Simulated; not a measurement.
# YbF4, a composed functional: a self-consistent calculation at fixed positions

Program: an electronic-structure code (development build), plane waves with its own PAW datasets. The system is an isolated atom, molecule or cluster in a periodic box.

## Input

Lengths are in Å, energies in eV and positions fractional. Keys for the starting density, mixing and convergence are left out.

```yaml
crystal:
  lattice:
    - [13.754509, 0.0, 0.0]
    - [0.0, 13.754509, 0.0]
    - [0.0, 0.0, 13.754509]
  atoms:
    - { symbol: Yb, position: [0.5, 0.5, 0.5], spin: 1 }
    - { symbol: F, position: [0.595349381, 0.595349381, 0.595349381] }
    - { symbol: F, position: [0.595349381, 0.404650619, 0.404650619] }
    - { symbol: F, position: [0.404650619, 0.595349381, 0.404650619] }
    - { symbol: F, position: [0.404650619, 0.404650619, 0.595349381] }
kpoints:
  mp_grid: { grid: [1, 1, 1], shift: [0, 0, 0] }
magnetization:
  spin_polarized: true
scf:
  occupations: { method: fermi_dirac, width: 0.0825 }
hamiltonian:
  pseudopotentials: { kind: paw }
  xc: { exchange: pbe, correlation: pbe, exx: { coeff: 0.183 } }
basis:
  ecutwfc: 420
```

## Result

- Free energy: -17024.6949 eV per cell, -3404.9390 eV per atom (its zero depends on the PAW datasets)
- Valence electrons: 52
- Spin: collinear
- Total spin moment of the cell: about 2.0 μB

Electrons near each atom are the smooth valence density's integral over a sphere (radii in Å: Yb 1.40, F 0.96). The spheres may overlap, only waves up to 11 Å⁻¹ are summed, and the values aren't ionic charges. The spin moments are the program's own, from other spheres that don't overlap.

| Atom | Electrons | Spin moment, μB |
|---|---|---|
| Yb 1 | 21.59 | 0.97 |
| F 2 | 6.57 | 0.26 |
| F 3 | 6.57 | 0.26 |
| F 4 | 6.57 | 0.26 |
| F 5 | 6.57 | 0.26 |

Long-wave Fourier components of the smooth valence density, as its integral over the cell times exp(-iG·r), in electrons:

| h k l | d, Å | Re | Im |
|---|---|---|---|
| 0 0 1 | 13.755 | -46.1 | 0.00 |
| 0 1 0 | 13.755 | -46.1 | 0.00 |
| 1 0 0 | 13.755 | -46.1 | 0.00 |
| 0 1 1 | 9.726 | 41.2 | 0.00 |
| 0 1 -1 | 9.726 | 41.2 | 0.00 |
| 1 0 1 | 9.726 | 41.2 | 0.00 |
| 1 0 -1 | 9.726 | 41.2 | 0.00 |
| 1 1 0 | 9.726 | 41.2 | 0.00 |
| 1 -1 0 | 9.726 | 41.2 | 0.00 |
| 1 1 1 | 7.941 | -37.2 | -5.06 |
| 1 1 -1 | 7.941 | -37.2 | 5.06 |
| 1 -1 1 | 7.941 | -37.2 | 5.06 |
| 1 -1 -1 | 7.941 | -37.2 | -5.06 |
| 0 0 2 | 6.877 | 31.1 | 0.00 |

This state isn't known to be the ground state.
